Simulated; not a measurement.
# Ba4Mn2Te2O12, a composed functional: a self-consistent calculation at fixed positions

Program: an electronic-structure code (development build), plane waves with its own PAW datasets. The cell is strained, with displaced atoms. It was generated, and needn't be a real material.

## Input

Lengths are in Å, energies in eV and positions fractional. Keys for the starting density, mixing and convergence are left out.

```yaml
crystal:
  lattice:
    - [-4.080265, 8.225805, 4.172264]
    - [4.122669, -0.012251, 4.239169]
    - [4.165853, 4.183414, -0.055435]
  atoms:
    - { symbol: Ba, position: [0.114801, 0.362822, 0.244277] }
    - { symbol: Ba, position: [0.625114, 0.881867, 0.239371] }
    - { symbol: Ba, position: [0.401106, 0.133752, 0.72236] }
    - { symbol: Ba, position: [0.887854, 0.627007, 0.775361] }
    - { symbol: Mn, position: [0.008661, 0.979889, 0.984291] }
    - { symbol: Mn, position: [0.50072, 0.50647, 0.004856] }
    - { symbol: Te, position: [0.255864, 0.787984, 0.459832] }
    - { symbol: Te, position: [0.745821, 0.243747, 0.502569] }
    - { symbol: O, position: [0.366215, 0.627385, 0.267173] }
    - { symbol: O, position: [0.851637, 0.173157, 0.236965] }
    - { symbol: O, position: [0.126784, 0.874519, 0.288875] }
    - { symbol: O, position: [0.623183, 0.366071, 0.287479] }
    - { symbol: O, position: [0.149783, 0.856461, 0.74532] }
    - { symbol: O, position: [0.604821, 0.287643, 0.797842] }
    - { symbol: O, position: [0.377157, 0.686484, 0.709861] }
    - { symbol: O, position: [0.860332, 0.090784, 0.720642] }
    - { symbol: O, position: [0.128785, 0.389146, 0.754286] }
    - { symbol: O, position: [0.632887, 0.8912, 0.750698] }
    - { symbol: O, position: [0.356124, 0.095512, 0.294707] }
    - { symbol: O, position: [0.874966, 0.61068, 0.273901] }
kpoints:
  mp_grid: { grid: [2, 4, 4], shift: [0.0, 0.0, 0.5] }
magnetization:
  spin_polarized: false
scf:
  occupations: { method: fermi_dirac }
  lower_state_search: "off"
hamiltonian:
  pseudopotentials: { kind: paw }
  xc: { exchange: pbe, correlation: lyp }
basis:
  ecutwfc: 420
```

## Result

- Free energy: -52348.2220 eV per cell, -2617.4111 eV per atom (its zero depends on the PAW datasets)
- Energy extrapolated to zero smearing: -52347.8989 eV per cell
- Valence electrons: 174
- k-points at the start of the run: 16
- Spin: not polarised

Electrons near each atom are the smooth valence density's integral over a sphere (radii in Å: Ba 1.40, Mn 1.40, Te 1.40, O 0.95). The spheres may overlap, only waves up to 11 Å⁻¹ are summed, and the values aren't ionic charges.

| Atom | Electrons |
|---|---|
| Ba 1 | 7.38 |
| Ba 2 | 7.39 |
| Ba 3 | 7.45 |
| Ba 4 | 7.40 |
| Mn 5 | 14.09 |
| Mn 6 | 14.09 |
| Te 7 | 15.60 |
| Te 8 | 15.22 |
| O 9 | 5.72 |
| O 10 | 5.78 |
| O 11 | 5.82 |
| O 12 | 5.76 |
| O 13 | 5.73 |
| O 14 | 5.69 |
| O 15 | 5.65 |
| O 16 | 5.76 |
| O 17 | 5.58 |
| O 18 | 5.72 |
| O 19 | 5.88 |
| O 20 | 5.65 |

Long-wave Fourier components of the smooth valence density, as the integral over the cell of the density times exp(-iG·r), in electrons:

| h k l | d, Å | Re | Im |
|---|---|---|---|
| 1 0 0 | 9.546 | -2.55 | -0.59 |
| 0 1 0 | 5.116 | 7.64 | 1.35 |
| 1 0 1 | 5.067 | -0.28 | 2.99 |
| 0 1 1 | 5.004 | -4.83 | 7.31 |
| 0 0 1 | 4.891 | -4.27 | -1.84 |
| 1 -1 0 | 4.823 | -10.2 | -4.23 |
| 1 1 1 | 4.807 | -10.7 | 0.23 |
| 2 0 0 | 4.773 | -0.87 | -1.61 |
| 1 1 0 | 4.249 | 44.2 | 0.83 |
| 2 0 1 | 4.150 | 46.3 | 0.85 |
| 1 -1 -1 | 4.133 | 45.8 | 1.18 |
| 1 0 -1 | 3.875 | 4.12 | 2.87 |
| 2 1 1 | 3.818 | 1.56 | -1.11 |
| 2 -1 0 | 3.787 | -2.21 | -3.20 |

This state isn't known to be the ground state. Spin polarisation was switched off, and a magnetic state may lie much lower.
